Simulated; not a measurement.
# Bi4Se4Cl4, r2SCAN: a self-consistent calculation at fixed positions

Program: an electronic-structure code (development build), plane waves with its own PAW datasets. The cell is a known structure type with other elements put in, at an estimated volume. It was generated, and needn't be a real material.

## Input

Lengths are in Å, energies in eV and positions fractional. Keys for the starting density, mixing and convergence are left out.

```yaml
crystal:
  lattice:
    - [8.098357, 0.0, 0.0]
    - [0.0, 9.794772, 0.0]
    - [0.0, 0.0, 4.049179]
  atoms:
    - { symbol: Bi, position: [0.138, 0.135, 0.25] }
    - { symbol: Bi, position: [0.862, 0.865, 0.75] }
    - { symbol: Bi, position: [0.638, 0.365, 0.25] }
    - { symbol: Bi, position: [0.362, 0.635, 0.75] }
    - { symbol: Se, position: [0.8, 0.04, 0.25] }
    - { symbol: Se, position: [0.2, 0.96, 0.75] }
    - { symbol: Se, position: [0.3, 0.46, 0.25] }
    - { symbol: Se, position: [0.7, 0.54, 0.75] }
    - { symbol: Cl, position: [0.48, 0.82, 0.25] }
    - { symbol: Cl, position: [0.52, 0.18, 0.75] }
    - { symbol: Cl, position: [0.98, 0.68, 0.25] }
    - { symbol: Cl, position: [0.02, 0.32, 0.75] }
kpoints:
  mp_grid: { grid: [3, 2, 5], shift: [0.5, 0.0, 0.5] }
magnetization:
  spin_polarized: false
scf:
  occupations: { method: gaussian, width: 0.0429 }
  lower_state_search: "off"
hamiltonian:
  pseudopotentials: { kind: paw }
  xc: r2scan
basis:
  ecutwfc: 500
```

## Result

- Free energy: -75898.5918 eV per cell, -6324.8827 eV per atom (its zero depends on the PAW datasets)
- Energy extrapolated to zero smearing: -75898.5918 eV per cell
- Valence electrons: 152
- k-points at the start of the run: 12
- Spin: not polarised

Electrons near each atom are the smooth valence density's integral over a sphere (radii in Å: Bi 1.40, Se 1.40, Cl 1.28). The spheres may overlap, only waves up to 11 Å⁻¹ are summed, and the values aren't ionic charges.

| Atom | Electrons |
|---|---|
| Bi 1 | 12.64 |
| Bi 2 | 12.64 |
| Bi 3 | 12.64 |
| Bi 4 | 12.64 |
| Se 5 | 15.05 |
| Se 6 | 15.05 |
| Se 7 | 15.05 |
| Se 8 | 15.05 |
| Cl 9 | 6.19 |
| Cl 10 | 6.19 |
| Cl 11 | 6.19 |
| Cl 12 | 6.19 |

Long-wave Fourier components of the smooth valence density, as its integral over the cell times exp(-iG·r), in electrons:

| h k l | d, Å | Re | Im |
|---|---|---|---|
| 1 1 0 | 6.241 | 28.4 | 0.00 |
| 1 -1 0 | 6.241 | 28.4 | 0.00 |
| 0 2 0 | 4.897 | 28.2 | 0.00 |
| 1 2 0 | 4.191 | -5.45 | 0.00 |
| 1 -2 0 | 4.191 | 5.45 | 0.00 |
| 2 0 0 | 4.049 | -28.9 | 0.00 |
| 0 1 1 | 3.742 | -24.3 | 0.00 |
| 0 1 -1 | 3.742 | 24.3 | 0.00 |
| 2 1 0 | 3.742 | -25.1 | 0.00 |
| 2 -1 0 | 3.742 | 25.1 | 0.00 |
| 1 1 1 | 3.397 | 24.7 | 0.00 |
| 1 1 -1 | 3.397 | -24.7 | 0.00 |
| 1 -1 1 | 3.397 | 24.7 | 0.00 |
| 1 -1 -1 | 3.397 | -24.7 | 0.00 |

This state isn't known to be the ground state.
